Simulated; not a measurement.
# Li4In4S8, PBE: a self-consistent calculation at fixed positions

Program: an electronic-structure code (development build), plane waves with its own PAW datasets. The cell is disordered. It was generated, and needn't be a real material.

## Input

Lengths are in Å, energies in eV and positions fractional. Keys for the starting density, mixing and convergence are left out.

```yaml
crystal:
  lattice:
    - [8.369224, 0.471021, 0.587449]
    - [-0.686399, 6.020096, -1.224935]
    - [-0.550106, -0.208088, 7.937563]
  atoms:
    - { symbol: Li, position: [0.961953, 0.356447, 0.032868] }
    - { symbol: Li, position: [0.301711, 0.455092, 0.146271] }
    - { symbol: Li, position: [0.493519, 0.739907, 0.428319] }
    - { symbol: Li, position: [0.761629, 0.834895, 0.04631] }
    - { symbol: In, position: [0.486423, 0.540144, 0.82106] }
    - { symbol: In, position: [0.327635, 0.998048, 0.91741] }
    - { symbol: In, position: [0.215212, 0.437185, 0.530666] }
    - { symbol: In, position: [0.891851, 0.175591, 0.371571] }
    - { symbol: S, position: [0.806932, 0.6188, 0.327528] }
    - { symbol: S, position: [0.638736, 0.130171, 0.627045] }
    - { symbol: S, position: [0.084598, 0.03468, 0.65285] }
    - { symbol: S, position: [0.511602, 0.109448, 0.258267] }
    - { symbol: S, position: [0.80199, 0.525295, 0.664543] }
    - { symbol: S, position: [0.045238, 0.709444, 0.861817] }
    - { symbol: S, position: [0.090447, 0.801066, 0.239805] }
    - { symbol: S, position: [0.641186, 0.226127, 0.976082] }
kpoints:
  mp_grid: { grid: [2, 3, 3], shift: [0.5, 0.5, 0.0] }
magnetization:
  spin_polarized: false
scf:
  occupations: { method: fermi_dirac }
  lower_state_search: "off"
hamiltonian:
  pseudopotentials: { kind: paw }
  xc: pbe
basis:
  ecutwfc: 420
```

## Result

- Free energy: -30426.2956 eV per cell, -1901.6435 eV per atom (its zero depends on the PAW datasets)
- Energy extrapolated to zero smearing: -30426.1366 eV per cell
- Valence electrons: 112
- k-points at the start of the run: 9
- Spin: not polarised

Electrons near each atom are the smooth valence density's integral over a sphere (radii in Å: Li 1.40, In 1.40, S 1.32). The spheres may overlap, only waves up to 11 Å⁻¹ are summed, and the values aren't ionic charges.

| Atom | Electrons |
|---|---|
| Li 1 | 2.35 |
| Li 2 | 2.35 |
| Li 3 | 2.33 |
| Li 4 | 2.34 |
| In 5 | 11.30 |
| In 6 | 11.26 |
| In 7 | 11.25 |
| In 8 | 11.25 |
| S 9 | 5.01 |
| S 10 | 5.00 |
| S 11 | 5.00 |
| S 12 | 5.01 |
| S 13 | 4.98 |
| S 14 | 5.04 |
| S 15 | 4.96 |
| S 16 | 5.05 |

Long-wave Fourier components of the smooth valence density, as the integral over the cell of the density times exp(-iG·r), in electrons:

| h k l | d, Å | Re | Im |
|---|---|---|---|
| 1 0 0 | 8.381 | -0.47 | -3.20 |
| 0 0 1 | 7.771 | -3.38 | 7.93 |
| 0 1 0 | 6.021 | -2.83 | -8.35 |
| 1 0 -1 | 5.745 | -23.6 | 7.43 |
| 1 0 1 | 5.654 | -5.09 | -16.2 |
| 0 1 -1 | 5.352 | 12.0 | 17.6 |
| 1 -1 0 | 5.065 | -4.27 | -1.85 |
| 1 1 0 | 4.732 | 7.28 | 1.58 |
| 1 -1 1 | 4.623 | 2.56 | -13.8 |
| 1 1 -1 | 4.407 | -4.02 | -7.91 |
| 0 1 1 | 4.329 | 4.22 | 1.09 |
| 2 0 0 | 4.191 | 0.85 | 4.94 |
| 1 -1 -1 | 3.944 | -10.1 | -26.3 |
| 0 0 2 | 3.886 | 1.54 | 15.6 |

This state isn't known to be the ground state.
